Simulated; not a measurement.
# Cr4Si2O8, PBE +U: a self-consistent calculation at fixed positions

Program: an electronic-structure code (development build), plane waves with its own PAW datasets. The cell is a known structure type with other elements put in, at an estimated volume. It was generated, and needn't be a real material.

## Input

Lengths are in Å, energies in eV and positions fractional. Keys for the starting density, mixing and convergence are left out.

```yaml
crystal:
  lattice:
    - [0.0, 4.22793006, 4.22793006]
    - [4.22793006, 0.0, 4.22793006]
    - [4.22793006, 4.22793006, 0.0]
  atoms:
    - { symbol: Cr, position: [0.625, 0.625, 0.625] }
    - { symbol: Cr, position: [0.125, 0.625, 0.625] }
    - { symbol: Cr, position: [0.625, 0.625, 0.125] }
    - { symbol: Cr, position: [0.625, 0.125, 0.625] }
    - { symbol: Si, position: [0.0, 0.0, 0.0] }
    - { symbol: Si, position: [0.25, 0.25, 0.25] }
    - { symbol: O, position: [0.3654, 0.3654, 0.3654] }
    - { symbol: O, position: [0.3462, 0.8846, 0.8846] }
    - { symbol: O, position: [0.3654, 0.3654, 0.9038] }
    - { symbol: O, position: [0.8846, 0.3462, 0.8846] }
    - { symbol: O, position: [0.9038, 0.3654, 0.3654] }
    - { symbol: O, position: [0.8846, 0.8846, 0.8846] }
    - { symbol: O, position: [0.3654, 0.9038, 0.3654] }
    - { symbol: O, position: [0.8846, 0.8846, 0.3462] }
kpoints:
  mp_grid: { grid: [4, 4, 4], shift: [0.0, 0.0, 0.0] }
magnetization:
  spin_polarized: true
scf:
  occupations: { method: fermi_dirac }
hamiltonian:
  pseudopotentials: { kind: paw }
  xc: pbe
  hubbard:
    projectors: all-electron-ortho-atomic
    sites: [{ species: Cr, l: d, u_eff: 6.23 }]
basis:
  ecutwfc: 420
```

## Result

- Free energy: -19319.4435 eV per cell, -1379.9603 eV per atom (its zero depends on the PAW datasets)
- Energy extrapolated to zero smearing: -19319.4435 eV per cell
- Valence electrons: 112
- k-points at the start of the run: 36 (the crystal's symmetry wasn't imposed)
- Spin: collinear
- Total spin moment of the cell: about 0.0 μB

Electrons near each atom are the smooth valence density's integral over a sphere (radii in Å: Cr 1.40, Si 1.40, O 0.95). The spheres may overlap, only waves up to 11 Å⁻¹ are summed, and the values aren't ionic charges. The spin moments are the program's own, from other spheres that don't overlap.

| Atom | Electrons | Spin moment, μB |
|---|---|---|
| Cr 1 | 13.14 | 3.29 |
| Cr 2 | 13.14 | -3.29 |
| Cr 3 | 13.14 | -3.29 |
| Cr 4 | 13.14 | 3.29 |
| Si 5 | 6.20 | 0.00 |
| Si 6 | 6.20 | 0.00 |
| O 7 | 5.82 | -0.03 |
| O 8 | 5.82 | 0.03 |
| O 9 | 5.82 | 0.03 |
| O 10 | 5.82 | -0.03 |
| O 11 | 5.82 | 0.03 |
| O 12 | 5.82 | -0.03 |
| O 13 | 5.82 | -0.03 |
| O 14 | 5.82 | 0.03 |

Long-wave Fourier components of the smooth valence density, as its integral over the cell times exp(-iG·r), in electrons:

| h k l | d, Å | Re | Im |
|---|---|---|---|
| 0 0 1 | 4.882 | -11.4 | 11.4 |
| 0 1 0 | 4.882 | -11.4 | 11.4 |
| 1 0 0 | 4.882 | -11.4 | 11.4 |
| 1 1 1 | 4.882 | -11.4 | -11.4 |
| 1 2 1 | 2.990 | 2.24 | 0.00 |
| 2 1 1 | 2.990 | 2.18 | 0.00 |
| 0 1 -1 | 2.990 | 2.18 | 0.00 |
| 1 0 -1 | 2.990 | 2.24 | 0.00 |
| 1 1 2 | 2.990 | 2.18 | 0.00 |
| 1 -1 0 | 2.990 | 2.18 | 0.00 |
| 0 1 2 | 2.550 | 13.0 | 13.0 |
| 0 2 1 | 2.550 | 13.0 | 13.0 |
| 1 0 2 | 2.550 | 13.1 | 13.1 |
| 1 1 -1 | 2.550 | 13.0 | -13.0 |

A later search on this cell and these settings reached a state 1.1 meV per atom lower, so the state above isn't the ground state.
